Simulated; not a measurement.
# TmO, LDA +U with spin-orbit coupling: a self-consistent calculation at fixed positions

Program: an electronic-structure code (development build), plane waves with its own PAW datasets. The cell is a known structure type with other elements put in, at an estimated volume, with no exact symmetry. It was generated, and needn't be a real material.

## Input

Lengths are in Å, energies in eV and positions fractional. Keys for the starting density, mixing and convergence are left out.

```yaml
crystal:
  lattice:
    - [0.0, 2.45723661, 2.45723661]
    - [2.45723661, 0.0, 2.45723661]
    - [2.45723661, 2.45723661, 0.0]
  atoms:
    - { symbol: Tm, position: [0.972900246, 0.99811311, 0.049245384] }
    - { symbol: O, position: [0.483267232, 0.505873158, 0.496991554] }
kpoints:
  mp_grid: { grid: [6, 6, 6], shift: [0.0, 0.0, 0.0] }
magnetization:
  noncollinear: true
  spin_orbit: true
scf:
  occupations: { method: fermi_dirac, width: 0.0272 }
hamiltonian:
  pseudopotentials: { kind: paw_fr }
  xc: lda
  hubbard:
    projectors: all-electron-ortho-atomic
    sites: [{ species: Tm, l: f, u_eff: 2.39 }]
basis:
  ecutwfc: 420
```

## Result

- Free energy: -13254.5632 eV per cell, -6627.2816 eV per atom (its zero depends on the PAW datasets)
- Energy extrapolated to zero smearing: -13254.5501 eV per cell
- Valence electrons: 29
- k-points at the start of the run: 112
- Spin: spinor wavefunctions, with every site's spin moment under 0.01 μB

Electrons near each atom are the smooth valence density's integral over a sphere (radii in Å: Tm 1.40, O 0.95). The spheres may overlap, only waves up to 11 Å⁻¹ are summed, and the values aren't ionic charges.

| Atom | Electrons |
|---|---|
| Tm 1 | 20.96 |
| O 2 | 5.62 |

Eigenvalues of the Hubbard occupation matrices (spin and orbital together):

- Tm 1 4f: 0.37 0.37 0.99 0.99 0.99 0.99 0.99 0.99 1.00 1.00 1.00 1.00 1.00 1.00

Long-wave Fourier components of the smooth valence density, as its integral over the cell times exp(-iG·r), in electrons:

| h k l | d, Å | Re | Im |
|---|---|---|---|
| 0 0 1 | 2.837 | 10.3 | -4.75 |
| 0 1 0 | 2.837 | 11.0 | 0.34 |
| 1 0 0 | 2.837 | 10.8 | 2.14 |
| 1 1 1 | 2.837 | 10.9 | -2.32 |
| 0 1 1 | 2.457 | 17.1 | -4.14 |
| 1 0 1 | 2.457 | 17.6 | -1.45 |
| 1 1 0 | 2.457 | 17.5 | 2.78 |
| 0 1 -1 | 1.738 | 11.8 | 3.01 |
| 1 0 -1 | 1.738 | 11.2 | 4.79 |
| 1 1 2 | 1.738 | 11.4 | -3.95 |
| 1 2 1 | 1.738 | 12.3 | -1.02 |
| 1 -1 0 | 1.738 | 12.2 | 1.91 |
| 2 1 1 | 1.738 | 12.3 | 0.88 |
| 0 1 2 | 1.482 | 4.91 | -4.58 |

A later search on this cell and these settings reached a state 296 meV per atom lower, so the state above isn't the ground state. An open f shell has many self-consistent states, and a run often ends in a higher one.
